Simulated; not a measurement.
# Mn4, LDA +U: a self-consistent calculation at fixed positions

Program: an electronic-structure code (development build), plane waves with its own PAW datasets. The cell is strained, with displaced atoms. It was generated, and needn't be a real material.

## Input

Lengths are in Å, energies in eV and positions fractional. Keys for the starting density, mixing and convergence are left out.

```yaml
crystal:
  lattice:
    - [-0.005907, -0.005676, 3.592072]
    - [3.589007, 0.003668, -0.005907]
    - [1.795218, 3.59982, 1.787407]
  atoms:
    - { symbol: Mn, position: [0.023333, 0.943507, 0.029451], spin: 4.5, spin_axis: [0.40783, 0.8178, 0.40606] }
    - { symbol: Mn, position: [0.512013, 0.587131, 0.985006], spin: -4.5, spin_axis: [0.40783, 0.8178, 0.40606] }
    - { symbol: Mn, position: [0.764189, 0.255128, 0.475727], spin: 4.5, spin_axis: [0.40783, 0.8178, 0.40606] }
    - { symbol: Mn, position: [0.291056, 0.786568, 0.493949], spin: -4.5, spin_axis: [0.40783, 0.8178, 0.40606] }
kpoints:
  mp_grid: { grid: [6, 6, 5], shift: [0.5, 0.0, 0.5] }
magnetization:
  noncollinear: true
  spin_orbit: false
scf:
  occupations: { method: fermi_dirac }
hamiltonian:
  pseudopotentials: { kind: paw }
  xc: lda
  hubbard:
    projectors: all-electron-ortho-atomic
    sites: [{ species: Mn, l: d, u_eff: 6.2 }]
basis:
  ecutwfc: 420
```

## Result

- Free energy: -15347.1648 eV per cell, -3836.7912 eV per atom (its zero depends on the PAW datasets)
- Energy extrapolated to zero smearing: -15347.1419 eV per cell
- Valence electrons: 60
- k-points at the start of the run: 180
- Spin: spinor wavefunctions
- Total spin moment of the cell: about (-0.4, -0.8, -0.4) μB

Electrons near each atom are the smooth valence density's integral over a sphere (radii in Å: Mn 1.40). The spheres may overlap, only waves up to 11 Å⁻¹ are summed, and the values aren't ionic charges. The spin moments are the program's own, under a smooth weight round each atom that overlaps its neighbours', so an atom can show some of a neighbour's spin and they needn't add up to the total.

| Atom | Electrons | Spin moment (x, y, z), μB |
|---|---|---|
| Mn 1 | 15.25 | 1.25, 2.51, 1.24 |
| Mn 2 | 15.07 | -1.51, -3.03, -1.51 |
| Mn 3 | 15.13 | 1.26, 2.52, 1.25 |
| Mn 4 | 15.02 | -1.39, -2.78, -1.38 |

Eigenvalues of the Hubbard occupation matrices (spin and orbital together):

- Mn 1 3d: 0.07 0.07 0.09 0.11 0.79 0.92 0.93 0.94 0.95 0.97
- Mn 2 3d: 0.08 0.11 0.13 0.17 0.18 0.96 0.97 0.97 0.97 0.98
- Mn 3 3d: 0.06 0.07 0.07 0.10 0.86 0.90 0.94 0.95 0.95 0.95
- Mn 4 3d: 0.06 0.07 0.08 0.11 0.61 0.95 0.95 0.97 0.97 0.97

Long-wave Fourier components of the smooth valence density, as its integral over the cell times exp(-iG·r), in electrons:

| h k l | d, Å | Re | Im |
|---|---|---|---|
| 0 0 1 | 3.601 | -0.16 | -3.27 |
| 1 0 0 | 3.218 | -1.78 | -0.39 |
| 0 1 1 | 3.215 | -2.38 | 6.79 |
| 1 0 1 | 3.210 | 2.58 | -4.09 |
| 0 1 0 | 3.210 | 3.15 | 9.18 |
| 1 -1 0 | 2.543 | -2.24 | 0.52 |
| 1 1 1 | 2.535 | -0.44 | -0.69 |
| 1 -1 -1 | 2.081 | 30.1 | -1.73 |
| 1 -1 1 | 2.074 | 28.1 | -0.01 |
| 1 1 0 | 2.074 | 28.5 | -7.49 |
| 1 1 2 | 2.072 | 29.5 | -6.17 |
| 1 0 -1 | 1.999 | 0.63 | 1.53 |
| 0 1 2 | 1.997 | 3.71 | 2.63 |
| 0 1 -1 | 1.994 | -0.09 | 8.33 |

This state isn't known to be the ground state.
